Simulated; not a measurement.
# F6Rb2Co, r2SCAN: a self-consistent calculation at fixed positions

Program: an electronic-structure code (development build), plane waves with its own PAW datasets. The cell is a slab in vacuum. It was generated, and needn't be a real material.

## Input

Lengths are in Å, energies in eV and positions fractional. Keys for the starting density, mixing and convergence are left out.

```yaml
crystal:
  lattice:
    - [5.997863, 0.0, 0.0]
    - [3.029452, 5.336929, 0.0]
    - [0.0, 0.0, 17.596853]
  atoms:
    - { symbol: F, position: [0.473202, 0.498152, 0.247058] }
    - { symbol: F, position: [0.877738, 0.298476, 0.080317] }
    - { symbol: F, position: [0.893854, 0.896805, 0.080372] }
    - { symbol: F, position: [0.462124, 0.105937, 0.247924] }
    - { symbol: F, position: [0.282248, 0.904441, 0.079047] }
    - { symbol: F, position: [0.059086, 0.506951, 0.249129] }
    - { symbol: Rb, position: [0.355498, 0.370402, 0.095816] }
    - { symbol: Rb, position: [0.993312, 0.026643, 0.230555] }
    - { symbol: Co, position: [0.034188, 0.028335, 0.029052] }
kpoints:
  mp_grid: { grid: [4, 4, 1], shift: [0.5, 0.0, 0.0] }
magnetization:
  spin_polarized: false
scf:
  occupations: { method: fermi_dirac }
  lower_state_search: "off"
hamiltonian:
  pseudopotentials: { kind: paw }
  xc: r2scan
basis:
  ecutwfc: 500
```

## Result

- Free energy: -16540.8089 eV per cell, -1837.8677 eV per atom (its zero depends on the PAW datasets)
- Energy extrapolated to zero smearing: -16540.6038 eV per cell
- Valence electrons: 77
- k-points at the start of the run: 8
- Spin: not polarised

Electrons near each atom are the smooth valence density's integral over a sphere (radii in Å: F 0.96, Rb 1.40, Co 1.39). The spheres may overlap, only waves up to 11 Å⁻¹ are summed, and the values aren't ionic charges.

| Atom | Electrons |
|---|---|
| F 1 | 6.49 |
| F 2 | 6.75 |
| F 3 | 6.77 |
| F 4 | 6.49 |
| F 5 | 6.87 |
| F 6 | 6.48 |
| Rb 7 | 7.45 |
| Rb 8 | 7.44 |
| Co 9 | 18.91 |

Long-wave Fourier components of the smooth valence density, as its integral over the cell times exp(-iG·r), in electrons:

| h k l | d, Å | Re | Im |
|---|---|---|---|
| 0 0 1 | 17.597 | 43.0 | -47.9 |
| 0 0 2 | 8.798 | 0.24 | -33.0 |
| 0 0 3 | 5.866 | 9.35 | -8.12 |
| 0 1 0 | 5.337 | 17.3 | -11.0 |
| 1 1 0 | 5.242 | 20.8 | 0.99 |
| 1 0 0 | 5.216 | 18.8 | -10.8 |
| 0 1 1 | 5.107 | 11.5 | -8.01 |
| 0 1 -1 | 5.107 | 26.3 | -2.75 |
| 1 1 1 | 5.024 | 25.2 | -11.3 |
| 1 1 -1 | 5.024 | 13.9 | 0.94 |
| 1 0 1 | 5.001 | 11.9 | -9.46 |
| 1 0 -1 | 5.001 | 26.0 | -1.19 |
| 0 1 2 | 4.563 | 13.9 | -8.02 |
| 0 1 -2 | 4.563 | 22.5 | 11.1 |

This state isn't known to be the ground state.
